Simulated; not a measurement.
# IrSn2, PBE: a self-consistent calculation at fixed positions

Program: an electronic-structure code (development build), plane waves with its own PAW datasets. The cell matches entry 9009019 of the Crystallography Open Database, at 1.020 times its volume per atom.

## Input

Lengths are in Å, energies in eV and positions fractional. Keys for the starting density, mixing and convergence are left out.

```yaml
crystal:
  lattice:
    - [0.0, 3.190297, 3.190297]
    - [3.190297, 0.0, 3.190297]
    - [3.190297, 3.190297, 0.0]
  atoms:
    - { symbol: Ir, position: [0.0, 0.0, 0.0] }
    - { symbol: Sn, position: [0.25, 0.25, 0.25] }
    - { symbol: Sn, position: [0.75, 0.75, 0.75] }
kpoints:
  mp_grid: { grid: [5, 5, 5], shift: [0.0, 0.0, 0.0] }
magnetization:
  spin_polarized: false
scf:
  occupations: { method: fermi_dirac }
  lower_state_search: "off"
hamiltonian:
  pseudopotentials: { kind: paw }
  xc: pbe
basis:
  ecutwfc: 420
```

## Result

- Free energy: -23984.5297 eV per cell, -7994.8432 eV per atom (its zero depends on the PAW datasets)
- Energy extrapolated to zero smearing: -23984.5111 eV per cell
- Valence electrons: 45
- k-points at the start of the run: 10
- Spin: not polarised

Electrons near each atom are the smooth valence density's integral over a sphere (radii in Å: Ir 1.40, Sn 1.40). The spheres may overlap, only waves up to 11 Å⁻¹ are summed, and the values aren't ionic charges.

| Atom | Electrons |
|---|---|
| Ir 1 | 16.12 |
| Sn 2 | 12.34 |
| Sn 3 | 12.34 |

Long-wave Fourier components of the smooth valence density, as its integral over the cell times exp(-iG·r), in electrons:

| h k l | d, Å | Re | Im |
|---|---|---|---|
| 0 1 0 | 3.684 | 11.9 | 0.00 |
| 1 0 0 | 3.684 | 11.9 | 0.00 |
| 0 0 1 | 3.684 | 11.9 | 0.00 |
| 1 1 1 | 3.684 | 11.9 | 0.00 |
| 1 1 0 | 3.190 | -6.53 | 0.00 |
| 0 1 1 | 3.190 | -6.53 | 0.00 |
| 1 0 1 | 3.190 | -6.53 | 0.00 |
| 1 -1 0 | 2.256 | 19.1 | 0.00 |
| 0 1 -1 | 2.256 | 19.1 | 0.00 |
| 1 0 -1 | 2.256 | 19.1 | 0.00 |
| 1 2 1 | 2.256 | 19.1 | 0.00 |
| 2 1 1 | 2.256 | 19.1 | 0.00 |
| 1 1 2 | 2.256 | 19.1 | 0.00 |
| 0 2 1 | 1.924 | 5.19 | 0.00 |

This state isn't known to be the ground state.
